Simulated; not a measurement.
# Ir5La2B4, a composed functional: a self-consistent calculation at fixed positions

Program: an electronic-structure code (development build), plane waves with its own PAW datasets. The cell is a known structure type with other elements put in, at an estimated volume. It was generated, and needn't be a real material.

## Input

Lengths are in Å, energies in eV and positions fractional. Keys for the starting density, mixing and convergence are left out.

```yaml
crystal:
  lattice:
    - [0.0, 5.583899, 0.0]
    - [5.073417, -2.791949, 0.0]
    - [1.214599, 2.791949, -5.823584]
  atoms:
    - { symbol: Ir, position: [0.466, 0.294, 0.862] }
    - { symbol: Ir, position: [0.034, 0.706, 0.138] }
    - { symbol: Ir, position: [0.534, 0.706, 0.138] }
    - { symbol: Ir, position: [0.966, 0.294, 0.862] }
    - { symbol: La, position: [0.0833, 0.8315, 0.6649] }
    - { symbol: La, position: [0.9167, 0.1685, 0.3351] }
    - { symbol: B, position: [0.381, 0.603, 0.841] }
    - { symbol: B, position: [0.619, 0.397, 0.159] }
    - { symbol: B, position: [0.459, 0.057, 0.139] }
    - { symbol: B, position: [0.541, 0.943, 0.861] }
    - { symbol: Ir, position: [0.5, 0.5, 0.5] }
kpoints:
  mp_grid: { grid: [4, 4, 3], shift: [0.0, 0.0, 0.0] }
magnetization:
  spin_polarized: false
scf:
  occupations: { method: fermi_dirac, width: 0.1451 }
  lower_state_search: "off"
hamiltonian:
  pseudopotentials: { kind: paw }
  xc: { exchange: r2scan, correlation: pbe }
basis:
  ecutwfc: 500
```

## Result

- Free energy: -72893.4593 eV per cell, -6626.6781 eV per atom (its zero depends on the PAW datasets)
- Energy extrapolated to zero smearing: -72893.2407 eV per cell
- Valence electrons: 119
- k-points at the start of the run: 26
- Spin: not polarised

Electrons near each atom are the smooth valence density's integral over a sphere (radii in Å: Ir 1.40, La 1.40, B 1.15). The spheres may overlap, only waves up to 11 Å⁻¹ are summed, and the values aren't ionic charges.

| Atom | Electrons |
|---|---|
| Ir 1 | 16.32 |
| Ir 2 | 16.32 |
| Ir 3 | 16.32 |
| Ir 4 | 16.32 |
| La 5 | 8.24 |
| La 6 | 8.24 |
| B 7 | 3.36 |
| B 8 | 3.36 |
| B 9 | 3.18 |
| B 10 | 3.18 |
| Ir 11 | 16.26 |

Long-wave Fourier components of the smooth valence density, as its integral over the cell times exp(-iG·r), in electrons:

| h k l | d, Å | Re | Im |
|---|---|---|---|
| 0 0 1 | 5.824 | 20.7 | 0.00 |
| 0 1 0 | 4.966 | -21.3 | 0.00 |
| 1 0 1 | 4.660 | 10.6 | 0.00 |
| 1 -1 0 | 4.660 | 10.6 | 0.00 |
| 1 0 0 | 4.339 | -8.75 | 0.00 |
| 1 -1 1 | 4.339 | -8.75 | 0.00 |
| 0 1 1 | 4.229 | 26.6 | 0.00 |
| 0 1 -1 | 3.447 | -21.5 | 0.00 |
| 1 0 2 | 3.195 | -15.5 | 0.00 |
| 1 -1 -1 | 3.195 | -15.5 | 0.00 |
| 0 0 2 | 2.912 | -2.10 | 0.00 |
| 1 0 -1 | 2.897 | -0.24 | 0.00 |
| 1 -1 2 | 2.897 | -0.24 | 0.00 |
| 1 1 1 | 2.886 | -16.2 | 0.00 |

This state isn't known to be the ground state.
